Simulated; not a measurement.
# Rh2YCrSi, a composed functional: a self-consistent calculation at fixed positions

Program: an electronic-structure code (development build), plane waves with its own PAW datasets. The cell is a crystal's, with a point defect. It was generated, and needn't be a real material.

## Input

Lengths are in Å, energies in eV and positions fractional. Keys for the starting density, mixing and convergence are left out.

```yaml
crystal:
  lattice:
    - [0.056109, 3.963337, 0.023073]
    - [3.950786, 0.056109, -0.011709]
    - [2.017855, 1.981333, -4.899179]
  atoms:
    - { symbol: Rh, position: [0.771849, 0.238235, 0.498727] }
    - { symbol: Rh, position: [0.224712, 0.777344, 0.495274] }
    - { symbol: "Y", position: [0.993614, 0.030034, 0.021383] }
    - { symbol: Cr, position: [0.364127, 0.40082, 0.248559] }
    - { symbol: Si, position: [0.633701, 0.638723, 0.734991] }
kpoints:
  mp_grid: { grid: [5, 5, 4], shift: [0.0, 0.5, 0.5] }
magnetization:
  spin_polarized: false
scf:
  occupations: { method: cold, width: 0.0135 }
  lower_state_search: "off"
hamiltonian:
  pseudopotentials: { kind: paw }
  xc: { exchange: r2scan, correlation: pbesol }
basis:
  ecutwfc: 500
```

## Result

- Free energy: -20741.8538 eV per cell, -4148.3708 eV per atom (its zero depends on the PAW datasets)
- Energy extrapolated to zero smearing: -20741.8537 eV per cell
- Valence electrons: 63
- k-points at the start of the run: 50
- Spin: not polarised

Electrons near each atom are the smooth valence density's integral over a sphere (radii in Å: Rh 1.40, Y 1.40, Cr 1.40, Si 1.40). The spheres may overlap, only waves up to 11 Å⁻¹ are summed, and the values aren't ionic charges.

| Atom | Electrons |
|---|---|
| Rh 1 | 16.93 |
| Rh 2 | 16.92 |
| Y 3 | 8.96 |
| Cr 4 | 14.12 |
| Si 5 | 4.30 |

Long-wave Fourier components of the smooth valence density, as its integral over the cell times exp(-iG·r), in electrons:

| h k l | d, Å | Re | Im |
|---|---|---|---|
| 0 0 1 | 4.904 | -20.5 | -10.9 |
| 1 0 0 | 3.689 | 1.98 | -6.38 |
| 0 1 1 | 3.671 | -4.19 | 5.30 |
| 1 0 1 | 3.659 | -6.78 | 4.86 |
| 0 1 0 | 3.656 | -0.37 | -6.20 |
| 1 1 1 | 2.838 | -5.82 | -1.80 |
| 1 -1 0 | 2.758 | -5.14 | 1.98 |
| 1 0 -1 | 2.537 | 8.31 | -4.38 |
| 0 1 2 | 2.526 | 12.6 | 2.64 |
| 0 1 -1 | 2.511 | 6.92 | -6.41 |
| 1 0 2 | 2.507 | 12.8 | 5.09 |
| 1 1 0 | 2.461 | 22.3 | 6.27 |
| 0 0 2 | 2.452 | 12.9 | -0.59 |
| 1 1 2 | 2.452 | 20.6 | -9.08 |

This state isn't known to be the ground state.
